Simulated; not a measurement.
# Cd2Sb2Ca, a composed functional: a self-consistent calculation at fixed positions

Program: an electronic-structure code (development build), plane waves with its own PAW datasets. The cell is a crystal's, with a point defect. It was generated, and needn't be a real material.

## Input

Lengths are in Å, energies in eV and positions fractional. Keys for the starting density, mixing and convergence are left out.

```yaml
crystal:
  lattice:
    - [2.404468, 4.06562, 0.018388]
    - [-2.25106, 3.97705, 0.07632]
    - [-0.094668, 0.089352, 7.673457]
  atoms:
    - { symbol: Cd, position: [0.336205, 0.309178, 0.630167] }
    - { symbol: Sb, position: [0.670388, 0.655482, 0.381632] }
    - { symbol: Cd, position: [0.32936, 0.358427, 0.248985] }
    - { symbol: Sb, position: [0.660246, 0.667229, 0.760032] }
    - { symbol: Ca, position: [0.985191, 0.001947, 0.987886] }
kpoints:
  mp_grid: { grid: [5, 5, 3], shift: [0.5, 0.5, 0.5] }
magnetization:
  spin_polarized: false
scf:
  occupations: { method: fermi_dirac }
  lower_state_search: "off"
hamiltonian:
  pseudopotentials: { kind: paw }
  xc: { exchange: r2scan, correlation: pbe }
basis:
  ecutwfc: 500
```

## Result

- Free energy: -31355.9205 eV per cell, -6271.1841 eV per atom (its zero depends on the PAW datasets)
- Energy extrapolated to zero smearing: -31355.9084 eV per cell
- Valence electrons: 80
- k-points at the start of the run: 38
- Spin: not polarised

Electrons near each atom are the smooth valence density's integral over a sphere (radii in Å: Cd 1.40, Sb 1.40, Ca 1.40). The spheres may overlap, only waves up to 11 Å⁻¹ are summed, and the values aren't ionic charges.

| Atom | Electrons |
|---|---|
| Cd 1 | 18.71 |
| Sb 2 | 13.10 |
| Cd 3 | 18.83 |
| Sb 4 | 13.26 |
| Ca 5 | 8.33 |

Long-wave Fourier components of the smooth valence density, as its integral over the cell times exp(-iG·r), in electrons:

| h k l | d, Å | Re | Im |
|---|---|---|---|
| 0 0 1 | 7.670 | -12.9 | -0.03 |
| 1 0 0 | 4.095 | -20.2 | -7.98 |
| 1 1 0 | 4.018 | -19.0 | 8.33 |
| 0 1 0 | 3.960 | -20.3 | -8.54 |
| 0 0 2 | 3.835 | -19.6 | -2.60 |
| 1 0 -1 | 3.628 | 21.3 | 3.32 |
| 1 0 1 | 3.597 | 8.23 | 3.10 |
| 1 1 1 | 3.595 | 23.7 | -3.44 |
| 0 1 1 | 3.568 | 9.06 | 8.46 |
| 1 1 -1 | 3.525 | 7.39 | 0.66 |
| 0 1 -1 | 3.472 | 17.9 | -1.00 |
| 1 0 -2 | 2.813 | 35.4 | 3.07 |
| 1 1 2 | 2.808 | 32.8 | -0.95 |
| 0 1 2 | 2.802 | -2.60 | 4.39 |

This state isn't known to be the ground state.
